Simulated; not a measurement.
# Ho2Co6, PBE: a self-consistent calculation at fixed positions

Program: an electronic-structure code (development build), plane waves with its own PAW datasets. The cell is a slab in vacuum. It was generated, and needn't be a real material.

## Input

Lengths are in Å, energies in eV and positions fractional. Keys for the starting density, mixing and convergence are left out.

```yaml
crystal:
  lattice:
    - [3.896052, 0.0, 0.0]
    - [-0.02617, 3.96575, 0.0]
    - [0.0, 0.0, 17.701817]
  atoms:
    - { symbol: Ho, position: [0.010812, 0.031579, 0.057054] }
    - { symbol: Ho, position: [0.998294, 0.023917, 0.282843] }
    - { symbol: Co, position: [0.496925, 0.496643, 0.056843] }
    - { symbol: Co, position: [0.491977, 0.574797, 0.271233] }
    - { symbol: Co, position: [0.005305, 0.523496, 0.167041] }
    - { symbol: Co, position: [0.966417, 0.551023, 0.393149] }
    - { symbol: Co, position: [0.48708, 0.022252, 0.16849] }
    - { symbol: Co, position: [0.480027, 0.065305, 0.389953] }
kpoints:
  mp_grid: { grid: [5, 5, 1], shift: [0.5, 0.5, 0.0] }
magnetization:
  spin_polarized: false
scf:
  occupations: { method: fermi_dirac }
  lower_state_search: "off"
hamiltonian:
  pseudopotentials: { kind: paw }
  xc: pbe
basis:
  ecutwfc: 420
```

## Result

- Free energy: -53384.1475 eV per cell, -6673.0184 eV per atom (its zero depends on the PAW datasets)
- Energy extrapolated to zero smearing: -53383.2066 eV per cell
- Valence electrons: 144
- k-points at the start of the run: 13
- Spin: not polarised

Electrons near each atom are the smooth valence density's integral over a sphere (radii in Å: Ho 1.40, Co 1.39). The spheres may overlap, only waves up to 11 Å⁻¹ are summed, and the values aren't ionic charges.

| Atom | Electrons |
|---|---|
| Ho 1 | 19.11 |
| Ho 2 | 19.23 |
| Co 3 | 16.41 |
| Co 4 | 16.51 |
| Co 5 | 16.48 |
| Co 6 | 16.15 |
| Co 7 | 16.51 |
| Co 8 | 16.19 |

Long-wave Fourier components of the smooth valence density, as its integral over the cell times exp(-iG·r), in electrons:

| h k l | d, Å | Re | Im |
|---|---|---|---|
| 0 0 1 | 17.702 | 19.1 | -101 |
| 0 0 2 | 8.851 | -16.7 | -7.62 |
| 0 0 3 | 5.901 | 15.9 | -27.6 |
| 0 0 4 | 4.426 | -12.6 | -13.5 |
| 0 1 0 | 3.966 | 4.10 | -0.49 |
| 1 0 0 | 3.896 | 3.18 | -2.33 |
| 0 1 1 | 3.870 | 2.17 | -6.03 |
| 0 1 -1 | 3.870 | -1.99 | 0.73 |
| 1 0 1 | 3.805 | -1.50 | -4.64 |
| 1 0 -1 | 3.805 | 1.90 | -1.21 |
| 0 1 2 | 3.619 | -3.64 | -4.73 |
| 0 1 -2 | 3.619 | -0.37 | -8.23 |
| 1 0 2 | 3.566 | -2.24 | 1.68 |
| 1 0 -2 | 3.566 | 4.15 | -0.33 |

This state isn't known to be the ground state.
